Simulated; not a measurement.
# Bi2Pb4I2S5, a composed functional: a self-consistent calculation at fixed positions

Program: an electronic-structure code (development build), plane waves with its own PAW datasets. The cell is a known structure type with other elements put in, at an estimated volume. It was generated, and needn't be a real material.

## Input

Lengths are in Å, energies in eV and positions fractional. Keys for the starting density, mixing and convergence are left out.

```yaml
crystal:
  lattice:
    - [2.146578, 3.717974, 0.0]
    - [-2.146578, 3.717974, 0.0]
    - [0.0, -2.478649, 24.09127]
  atoms:
    - { symbol: Bi, position: [0.54632, 0.54632, 0.63896] }
    - { symbol: Bi, position: [0.45368, 0.45368, 0.36104] }
    - { symbol: Pb, position: [0.92812, 0.92812, 0.78436] }
    - { symbol: Pb, position: [0.07188, 0.07188, 0.21564] }
    - { symbol: Pb, position: [0.3094, 0.3094, 0.9282] }
    - { symbol: Pb, position: [0.6906, 0.6906, 0.0718] }
    - { symbol: I, position: [0.85456, 0.85456, 0.56368] }
    - { symbol: I, position: [0.14544, 0.14544, 0.43632] }
    - { symbol: S, position: [0.23765, 0.23765, 0.71295] }
    - { symbol: S, position: [0.76235, 0.76235, 0.28705] }
    - { symbol: S, position: [0.61879, 0.61879, 0.85637] }
    - { symbol: S, position: [0.38121, 0.38121, 0.14363] }
    - { symbol: S, position: [0.0, 0.0, 0.0] }
kpoints:
  mp_grid: { grid: [5, 5, 1], shift: [0.5, 0.5, 0.0] }
magnetization:
  spin_polarized: false
scf:
  occupations: { method: cold, width: 0.0136 }
  lower_state_search: "off"
hamiltonian:
  pseudopotentials: { kind: paw }
  xc:
    exchange: { pbe: { weight: 1.0, kappa: 0.841, mu: 0.1204 } }
    correlation: lda
basis:
  ecutwfc: 420
```

## Result

- Free energy: -91415.2342 eV per cell, -7031.9411 eV per atom (its zero depends on the PAW datasets)
- Energy extrapolated to zero smearing: -91415.2340 eV per cell
- Valence electrons: 150
- k-points at the start of the run: 9
- Spin: not polarised

Electrons near each atom are the smooth valence density's integral over a sphere (radii in Å: Bi 1.40, Pb 1.40, I 1.40, S 1.32). The spheres may overlap, only waves up to 11 Å⁻¹ are summed, and the values aren't ionic charges.

| Atom | Electrons |
|---|---|
| Bi 1 | 12.66 |
| Bi 2 | 12.66 |
| Pb 3 | 11.85 |
| Pb 4 | 11.85 |
| Pb 5 | 11.83 |
| Pb 6 | 11.83 |
| I 7 | 15.12 |
| I 8 | 15.12 |
| S 9 | 5.19 |
| S 10 | 5.19 |
| S 11 | 5.23 |
| S 12 | 5.23 |
| S 13 | 5.24 |

Long-wave Fourier components of the smooth valence density, as its integral over the cell times exp(-iG·r), in electrons:

| h k l | d, Å | Re | Im |
|---|---|---|---|
| 0 0 1 | 24.091 | -8.67 | 0.00 |
| 0 0 2 | 12.046 | 2.96 | 0.00 |
| 0 0 3 | 8.030 | 4.74 | 0.00 |
| 0 0 4 | 6.023 | -12.4 | 0.00 |
| 0 0 5 | 4.818 | 18.7 | 0.00 |
| 0 0 6 | 4.015 | -23.0 | 0.00 |
| 1 1 -1 | 3.713 | 4.68 | 0.00 |
| 0 1 0 | 3.713 | 4.71 | 0.00 |
| 1 0 0 | 3.713 | 4.71 | 0.00 |
| 1 1 0 | 3.699 | 4.98 | 0.00 |
| 0 1 -1 | 3.699 | 4.95 | 0.00 |
| 1 0 -1 | 3.699 | 4.95 | 0.00 |
| 1 1 -2 | 3.642 | -12.5 | 0.00 |
| 0 1 1 | 3.642 | -12.5 | 0.00 |

This state isn't known to be the ground state.
